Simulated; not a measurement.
# Ni3W3P3, r2SCAN: a self-consistent calculation at fixed positions

Program: an electronic-structure code (development build), plane waves with its own PAW datasets. The cell is a known structure type with other elements put in, then strained and with its atoms displaced. It was generated, and needn't be a real material.

## Input

Lengths are in Å, energies in eV and positions fractional. Keys for the starting density, mixing and convergence are left out.

```yaml
crystal:
  lattice:
    - [2.978653, 5.15597, -0.000387]
    - [-2.970779, 5.151424, -0.001222]
    - [0.000528, -0.000587, 3.769895]
  atoms:
    - { symbol: Ni, position: [0.250496, 0.728085, 0.011678] }
    - { symbol: Ni, position: [0.813239, 0.952259, 0.02771] }
    - { symbol: Ni, position: [0.021803, 0.256695, 0.984317] }
    - { symbol: W, position: [0.59772, 0.444937, 0.491102] }
    - { symbol: W, position: [0.401279, 0.995031, 0.549924] }
    - { symbol: W, position: [0.006356, 0.510738, 0.409194] }
    - { symbol: P, position: [0.338465, 0.333299, 0.043546] }
    - { symbol: P, position: [0.689562, 0.671382, 0.001508] }
    - { symbol: P, position: [0.932218, 0.044282, 0.54249] }
kpoints:
  mp_grid: { grid: [4, 4, 5], shift: [0.0, 0.5, 0.0] }
magnetization:
  spin_polarized: false
scf:
  occupations: { method: fermi_dirac }
  lower_state_search: "off"
hamiltonian:
  pseudopotentials: { kind: paw }
  xc: r2scan
basis:
  ecutwfc: 500
```

## Result

- Free energy: -51003.5458 eV per cell, -5667.0606 eV per atom (its zero depends on the PAW datasets)
- Energy extrapolated to zero smearing: -51003.4388 eV per cell
- Valence electrons: 111
- k-points at the start of the run: 40
- Spin: not polarised

Electrons near each atom are the smooth valence density's integral over a sphere (radii in Å: Ni 1.38, W 1.40, P 1.39). The spheres may overlap, only waves up to 11 Å⁻¹ are summed, and the values aren't ionic charges.

| Atom | Electrons |
|---|---|
| Ni 1 | 18.17 |
| Ni 2 | 18.47 |
| Ni 3 | 18.77 |
| W 4 | 12.79 |
| W 5 | 12.46 |
| W 6 | 13.16 |
| P 7 | 5.56 |
| P 8 | 5.65 |
| P 9 | 5.41 |

Long-wave Fourier components of the smooth valence density, as the integral over the cell of the density times exp(-iG·r), in electrons:

| h k l | d, Å | Re | Im |
|---|---|---|---|
| 1 0 0 | 5.156 | 15.4 | -2.26 |
| 1 1 0 | 5.154 | 5.21 | -5.22 |
| 0 1 0 | 5.149 | 2.12 | 1.09 |
| 0 0 1 | 3.770 | 21.6 | -4.98 |
| 1 0 1 | 3.043 | 23.4 | -8.15 |
| 1 1 -1 | 3.043 | 7.36 | 6.40 |
| 1 0 -1 | 3.043 | 19.0 | 0.96 |
| 0 1 -1 | 3.042 | 10.4 | 1.02 |
| 1 1 1 | 3.042 | 19.3 | 8.63 |
| 0 1 1 | 3.041 | 16.1 | 11.9 |
| 2 1 0 | 2.977 | -19.3 | -5.93 |
| 1 -1 0 | 2.975 | -7.84 | 16.6 |
| 1 2 0 | 2.973 | -20.2 | 22.5 |
| 2 0 0 | 2.578 | -0.10 | 6.40 |

This state isn't known to be the ground state. Spin polarisation was switched off, and a magnetic state may lie much lower.
